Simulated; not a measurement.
# N2Ti2I, a composed functional: a self-consistent calculation at fixed positions

Program: an electronic-structure code (development build), plane waves with its own PAW datasets. The cell is a crystal's, with a point defect. It was generated, and needn't be a real material.

## Input

Lengths are in Å, energies in eV and positions fractional. Keys for the starting density, mixing and convergence are left out.

```yaml
crystal:
  lattice:
    - [3.966868, -0.009723, -0.104186]
    - [-0.008672, 3.558036, -0.033823]
    - [-0.236738, -0.086169, 8.917424]
  atoms:
    - { symbol: "N", position: [0.988052, 0.993771, 0.981402] }
    - { symbol: "N", position: [0.498195, 0.436096, 0.03765] }
    - { symbol: Ti, position: [0.998449, 0.499771, 0.108815], spin: 1.0 }
    - { symbol: Ti, position: [0.483361, 0.969554, 0.914167], spin: 1.0 }
    - { symbol: I, position: [0.437655, 0.491823, 0.65168] }
kpoints:
  mp_grid: { grid: [3, 3, 1], shift: [0, 0, 0] }
magnetization:
  spin_polarized: true
scf:
  occupations: { method: fermi_dirac }
hamiltonian:
  pseudopotentials: { kind: paw }
  xc:
    exchange: pbe
    correlation: pbe
    exx: { coeff: 0.175, omega: 0.218 }
basis:
  ecutwfc: 420
```

## Result

The hybrid ran on the mesh above. Its free energy and density were then corrected to a 5×5×2 mesh, by adding the change that a PBE run showed between the two meshes.

- Free energy: -13286.6121 eV per cell, -2657.3224 eV per atom (its zero depends on the PAW datasets)
- Valence electrons: 51
- k-points at the start of the run: 5
- Spin: collinear
- Total spin moment of the cell: about 1.1 μB

Electrons near each atom are the smooth valence density's integral over a sphere (radii in Å: N 1.02, Ti 1.40, I 1.40). The spheres may overlap, only waves up to 11 Å⁻¹ are summed, and the values aren't ionic charges. The spin moments are the program's own, from other spheres that don't overlap.

| Atom | Electrons | Spin moment, μB |
|---|---|---|
| N 1 | 4.90 | -0.04 |
| N 2 | 4.92 | -0.04 |
| Ti 3 | 11.02 | 0.61 |
| Ti 4 | 11.08 | 0.01 |
| I 5 | 15.12 | 0.00 |

Long-wave Fourier components of the smooth valence density, as its integral over the cell times exp(-iG·r), in electrons:

| h k l | d, Å | Re | Im |
|---|---|---|---|
| 0 0 1 | 8.907 | 18.4 | 11.2 |
| 0 0 2 | 4.453 | 10.1 | -14.4 |
| 1 0 0 | 3.963 | -11.3 | -5.22 |
| 1 0 -1 | 3.694 | 1.68 | 19.0 |
| 0 1 0 | 3.558 | -11.5 | -0.48 |
| 1 0 1 | 3.551 | 9.69 | -14.3 |
| 0 1 -1 | 3.326 | 7.84 | -0.74 |
| 0 1 1 | 3.282 | 6.40 | 1.30 |
| 1 0 -2 | 3.041 | 4.60 | 3.28 |
| 0 0 3 | 2.969 | 12.1 | 2.23 |
| 1 0 2 | 2.886 | -1.36 | -0.93 |
| 0 1 -2 | 2.806 | 7.64 | -23.9 |
| 0 1 2 | 2.754 | 3.12 | 23.0 |
| 1 -1 0 | 2.655 | 1.51 | 2.41 |

This state isn't known to be the ground state.
